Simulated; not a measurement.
# K2Cl2O6, a composed functional: a self-consistent calculation at fixed positions

Program: an electronic-structure code (development build), plane waves with its own PAW datasets. The cell is a slab in vacuum. It was generated, and needn't be a real material.

## Input

Lengths are in Å, energies in eV and positions fractional. Keys for the starting density, mixing and convergence are left out.

```yaml
crystal:
  lattice:
    - [4.597482, 0.0, 0.0]
    - [2.148264, -6.570907, 0.0]
    - [0.0, 0.0, 21.31576554]
  atoms:
    - { symbol: K, position: [0.63132, 0.735307, 0.46706382] }
    - { symbol: K, position: [0.280381, 0.355853, 0.59774971] }
    - { symbol: Cl, position: [0.906756, 0.206124, 0.47255497] }
    - { symbol: Cl, position: [0.979324, 0.888255, 0.60123412] }
    - { symbol: O, position: [0.24, 0.153641, 0.47078122] }
    - { symbol: O, position: [0.649714, 0.947806, 0.59423964] }
    - { symbol: O, position: [0.808451, 0.336211, 0.52387255] }
    - { symbol: O, position: [0.15293, 0.703983, 0.39876588] }
    - { symbol: O, position: [0.094883, 0.741378, 0.54561112] }
    - { symbol: O, position: [0.820808, 0.313728, 0.41784798] }
kpoints:
  mp_grid: { grid: [4, 3, 1], shift: [0.0, 0.5, 0.0] }
magnetization:
  spin_polarized: false
scf:
  occupations: { method: fermi_dirac }
  lower_state_search: "off"
hamiltonian:
  pseudopotentials: { kind: paw }
  xc: { exchange: r2scan, correlation: pbe }
efield:
  axis: 3
  dipole_correction: true
basis:
  ecutwfc: 500
```

## Result

- Free energy: -8648.7583 eV per cell, -864.8758 eV per atom (its zero depends on the PAW datasets)
- Energy extrapolated to zero smearing: -8648.5497 eV per cell
- Valence electrons: 68
- k-points at the start of the run: 7
- Spin: not polarised

Electrons near each atom are the smooth valence density's integral over a sphere (radii in Å: K 1.40, Cl 1.28, O 0.95). The spheres may overlap, only waves up to 11 Å⁻¹ are summed, and the values aren't ionic charges.

| Atom | Electrons |
|---|---|
| K 1 | 7.84 |
| K 2 | 7.82 |
| Cl 3 | 10.19 |
| Cl 4 | 7.98 |
| O 5 | 5.98 |
| O 6 | 5.98 |
| O 7 | 6.13 |
| O 8 | 5.20 |
| O 9 | 5.82 |
| O 10 | 6.11 |

Long-wave Fourier components of the smooth valence density, as its integral over the cell times exp(-iG·r), in electrons:

| h k l | d, Å | Re | Im |
|---|---|---|---|
| 0 0 1 | 21.316 | -60.7 | 4.30 |
| 0 0 2 | 10.658 | 41.8 | -6.05 |
| 0 0 3 | 7.105 | -18.4 | 4.14 |
| 0 1 0 | 6.571 | 2.32 | -1.91 |
| 0 1 1 | 6.279 | -2.32 | 6.35 |
| 0 1 -1 | 6.279 | -1.48 | -1.42 |
| 0 1 2 | 5.593 | 2.08 | -9.57 |
| 0 1 -2 | 5.593 | -0.35 | 2.08 |
| 0 0 4 | 5.329 | -1.22 | 0.51 |
| 0 1 3 | 4.824 | -2.30 | 9.77 |
| 0 1 -3 | 4.824 | 2.72 | 0.09 |
| 1 0 0 | 4.370 | 11.6 | 2.92 |
| 1 1 0 | 4.308 | 2.29 | 0.87 |
| 1 0 1 | 4.281 | -8.92 | -4.28 |

This state isn't known to be the ground state.
